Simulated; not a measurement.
# S8Nb4Na4, a composed functional +U: a self-consistent calculation at fixed positions

Program: an electronic-structure code (development build), plane waves with its own PAW datasets. The cell is a slab in vacuum. It was generated, and needn't be a real material.

## Input

Lengths are in Å, energies in eV and positions fractional. Keys for the starting density, mixing and convergence are left out.

```yaml
crystal:
  lattice:
    - [3.334047, 0.0, 0.0]
    - [-0.033824, 14.35294, 0.0]
    - [0.0, 0.0, 21.71292506]
  atoms:
    - { symbol: S, position: [0.524367, 0.148156, 0.39155173] }
    - { symbol: S, position: [0.960239, 0.140594, 0.52127298] }
    - { symbol: S, position: [0.842588, 0.646426, 0.43117185] }
    - { symbol: S, position: [0.457494, 0.646846, 0.56435698] }
    - { symbol: S, position: [0.391396, 0.357564, 0.3914719] }
    - { symbol: S, position: [0.920088, 0.366321, 0.52960719] }
    - { symbol: S, position: [0.908899, 0.852174, 0.42709983] }
    - { symbol: S, position: [0.430891, 0.858495, 0.5626669] }
    - { symbol: Nb, position: [0.415703, 0.246564, 0.47509959] }
    - { symbol: Nb, position: [0.883737, 0.250138, 0.60103049] }
    - { symbol: Nb, position: [0.467726, 0.740773, 0.47602705] }
    - { symbol: Nb, position: [0.922824, 0.749761, 0.6085281] }
    - { symbol: Na, position: [0.449598, 0.019559, 0.47470498] }
    - { symbol: Na, position: [0.984, 0.003538, 0.60644731] }
    - { symbol: Na, position: [0.436008, 0.489001, 0.47129172] }
    - { symbol: Na, position: [0.942892, 0.492977, 0.60795825] }
kpoints:
  mp_grid: { grid: [5, 2, 1], shift: [0.0, 0.5, 0.0] }
magnetization:
  spin_polarized: false
scf:
  occupations: { method: fermi_dirac, width: 0.0253 }
  lower_state_search: "off"
hamiltonian:
  pseudopotentials: { kind: paw }
  xc:
    exchange: { pbe: { weight: 1.0, kappa: 0.654, mu: 0.2283 } }
    correlation: pbe
  hubbard:
    projectors: all-electron-ortho-atomic
    sites: [{ species: Nb, l: d, u: 2.43, j: 0.5 }]
efield:
  axis: 3
  dipole_correction: true
basis:
  ecutwfc: 420
```

## Result

- Free energy: -31377.9917 eV per cell, -1961.1245 eV per atom (its zero depends on the PAW datasets)
- Energy extrapolated to zero smearing: -31377.9742 eV per cell
- Valence electrons: 136
- k-points at the start of the run: 5
- Spin: not polarised

Electrons near each atom are the smooth valence density's integral over a sphere (radii in Å: S 1.32, Nb 1.40, Na 1.40). The spheres may overlap, only waves up to 11 Å⁻¹ are summed, and the values aren't ionic charges.

| Atom | Electrons |
|---|---|
| S 1 | 5.21 |
| S 2 | 5.65 |
| S 3 | 5.63 |
| S 4 | 5.66 |
| S 5 | 5.15 |
| S 6 | 5.56 |
| S 7 | 5.29 |
| S 8 | 5.50 |
| Nb 9 | 11.48 |
| Nb 10 | 11.31 |
| Nb 11 | 11.72 |
| Nb 12 | 11.40 |
| Na 13 | 8.42 |
| Na 14 | 8.29 |
| Na 15 | 8.40 |
| Na 16 | 8.32 |

Eigenvalues of the Hubbard occupation matrices (for one spin):

- Nb 9 4d: 0.36 0.37 0.38 0.46 0.48
- Nb 10 4d: 0.21 0.36 0.46 0.50 0.57
- Nb 11 4d: 0.33 0.38 0.40 0.46 0.48
- Nb 12 4d: 0.17 0.36 0.43 0.51 0.66

Long-wave Fourier components of the smooth valence density, as its integral over the cell times exp(-iG·r), in electrons:

| h k l | d, Å | Re | Im |
|---|---|---|---|
| 0 0 1 | 21.713 | -119 | 13.6 |
| 0 1 0 | 14.353 | -0.74 | -1.89 |
| 0 1 1 | 11.973 | -3.74 | 1.51 |
| 0 1 -1 | 11.973 | 4.93 | 1.50 |
| 0 0 2 | 10.857 | 77.6 | -19.1 |
| 0 1 2 | 8.659 | 5.38 | -0.93 |
| 0 1 -2 | 8.659 | -5.87 | -0.68 |
| 0 0 3 | 7.238 | -29.5 | 12.8 |
| 0 2 0 | 7.176 | -22.2 | -1.99 |
| 0 2 1 | 6.814 | 18.8 | 0.91 |
| 0 2 -1 | 6.814 | 20.1 | 3.38 |
| 0 1 3 | 6.463 | -3.15 | 1.14 |
| 0 1 -3 | 6.463 | 2.87 | 0.38 |
| 0 2 2 | 5.987 | -11.2 | -0.86 |

This state isn't known to be the ground state.
